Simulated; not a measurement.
# F6AuO2, r2SCAN: a self-consistent calculation at fixed positions

Program: an electronic-structure code (development build), plane waves with its own PAW datasets. The cell is strained, with displaced atoms. It was generated, and needn't be a real material.

## Input

Lengths are in Å, energies in eV and positions fractional. Keys for the starting density, mixing and convergence are left out.

```yaml
crystal:
  lattice:
    - [4.848169, -0.016817, 0.008543]
    - [-1.040647, 4.776776, 0.000426]
    - [-0.042403, -0.995761, 4.822677]
  atoms:
    - { symbol: F, position: [0.31287, 0.945252, 0.202571] }
    - { symbol: F, position: [0.708467, 0.047968, 0.802117] }
    - { symbol: Au, position: [0.989324, 0.995341, 0.010264] }
    - { symbol: F, position: [0.218456, 0.323074, 0.908397] }
    - { symbol: F, position: [0.780312, 0.683725, 0.09298] }
    - { symbol: O, position: [0.457375, 0.568824, 0.44896] }
    - { symbol: O, position: [0.550118, 0.418924, 0.553386] }
    - { symbol: F, position: [0.078469, 0.776971, 0.678899] }
    - { symbol: F, position: [0.921866, 0.231937, 0.326924] }
kpoints:
  mp_grid: { grid: [4, 4, 4], shift: [0.0, 0.5, 0.5] }
magnetization:
  spin_polarized: false
scf:
  occupations: { method: gaussian, width: 0.0418 }
  lower_state_search: "off"
hamiltonian:
  pseudopotentials: { kind: paw }
  xc: r2scan
basis:
  ecutwfc: 500
```

## Result

- Free energy: -19141.9800 eV per cell, -2126.8867 eV per atom (its zero depends on the PAW datasets)
- Energy extrapolated to zero smearing: -19141.9710 eV per cell
- Valence electrons: 73
- k-points at the start of the run: 32
- Spin: not polarised

Electrons near each atom are the smooth valence density's integral over a sphere (radii in Å: F 0.96, Au 1.40, O 0.95). The spheres may overlap, only waves up to 11 Å⁻¹ are summed, and the values aren't ionic charges.

| Atom | Electrons |
|---|---|
| F 1 | 6.70 |
| F 2 | 6.79 |
| Au 3 | 19.50 |
| F 4 | 6.70 |
| F 5 | 6.81 |
| O 6 | 6.00 |
| O 7 | 6.00 |
| F 8 | 6.71 |
| F 9 | 6.74 |

Long-wave Fourier components of the smooth valence density, as the integral over the cell of the density times exp(-iG·r), in electrons:

| h k l | d, Å | Re | Im |
|---|---|---|---|
| 0 0 1 | 4.823 | 14.3 | -0.88 |
| 1 0 0 | 4.727 | 14.8 | 1.42 |
| 0 1 0 | 4.675 | 14.4 | 0.41 |
| 1 -1 0 | 3.768 | 18.1 | 0.85 |
| 0 1 -1 | 3.757 | 19.0 | 1.60 |
| 1 0 -1 | 3.465 | 16.8 | 0.78 |
| 1 0 1 | 3.294 | 15.9 | 0.73 |
| 1 -1 1 | 3.163 | 12.4 | 1.23 |
| 0 1 1 | 3.062 | 17.3 | 0.32 |
| 1 1 0 | 3.007 | 15.1 | 1.19 |
| 1 -1 -1 | 2.808 | 12.7 | 1.03 |
| 1 1 -1 | 2.761 | 11.1 | 1.29 |
| 0 0 2 | 2.412 | 5.00 | -0.86 |
| 1 1 1 | 2.384 | -24.6 | 1.41 |

This state isn't known to be the ground state.
